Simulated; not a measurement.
# K3Ag3As2, PBE: a self-consistent calculation at fixed positions

Program: an electronic-structure code (development build), plane waves with its own PAW datasets. The cell is strained, with displaced atoms. It was generated, and needn't be a real material.

## Input

Lengths are in Å, energies in eV and positions fractional. Keys for the starting density, mixing and convergence are left out.

```yaml
crystal:
  lattice:
    - [3.004327, 5.019849, -0.034172]
    - [-3.109804, 5.080747, -0.099982]
    - [-2.996456, 1.621855, 7.528097]
  atoms:
    - { symbol: K, position: [0.518047, 0.971142, 0.497184] }
    - { symbol: Ag, position: [0.483369, 0.524439, 0.993373] }
    - { symbol: Ag, position: [0.016454, 0.487682, 0.011267] }
    - { symbol: Ag, position: [0.508, 0.980104, 0.997214] }
    - { symbol: K, position: [0.093259, 0.81475, 0.270993] }
    - { symbol: K, position: [0.910361, 0.199757, 0.712941] }
    - { symbol: As, position: [0.766644, 0.493392, 0.269161] }
    - { symbol: As, position: [0.236865, 0.527125, 0.744254] }
kpoints:
  mp_grid: { grid: [4, 4, 3], shift: [0.0, 0.5, 0.0] }
magnetization:
  spin_polarized: false
scf:
  occupations: { method: fermi_dirac }
  lower_state_search: "off"
hamiltonian:
  pseudopotentials: { kind: paw }
  xc: pbe
basis:
  ecutwfc: 420
```

## Result

- Free energy: -37099.9497 eV per cell, -4637.4937 eV per atom (its zero depends on the PAW datasets)
- Energy extrapolated to zero smearing: -37099.9495 eV per cell
- Valence electrons: 114
- k-points at the start of the run: 24
- Spin: not polarised

Electrons near each atom are the smooth valence density's integral over a sphere (radii in Å: K 1.40, Ag 1.40, As 1.40). The spheres may overlap, only waves up to 11 Å⁻¹ are summed, and the values aren't ionic charges.

| Atom | Electrons |
|---|---|
| K 1 | 7.80 |
| Ag 2 | 18.11 |
| Ag 3 | 18.08 |
| Ag 4 | 18.00 |
| K 5 | 7.84 |
| K 6 | 7.84 |
| As 7 | 14.00 |
| As 8 | 14.04 |

Long-wave Fourier components of the smooth valence density, as its integral over the cell times exp(-iG·r), in electrons:

| h k l | d, Å | Re | Im |
|---|---|---|---|
| 0 0 1 | 7.580 | 40.1 | -0.41 |
| 0 1 1 | 5.105 | -11.9 | 2.79 |
| 1 0 0 | 5.059 | -9.00 | -1.92 |
| 1 1 0 | 4.955 | -11.6 | -2.71 |
| 0 1 0 | 4.843 | -29.8 | 5.88 |
| 1 0 -1 | 4.708 | -29.3 | -2.45 |
| 1 1 1 | 4.572 | -28.0 | 3.42 |
| 1 0 1 | 3.839 | 5.85 | -6.34 |
| 1 1 -1 | 3.823 | 5.67 | -2.34 |
| 0 1 2 | 3.809 | 6.03 | 1.71 |
| 0 0 2 | 3.790 | 15.3 | 0.69 |
| 0 1 -1 | 3.499 | -26.2 | 2.21 |
| 1 0 -2 | 3.411 | -28.6 | 3.55 |
| 1 1 2 | 3.338 | -26.2 | -0.29 |

This state isn't known to be the ground state.
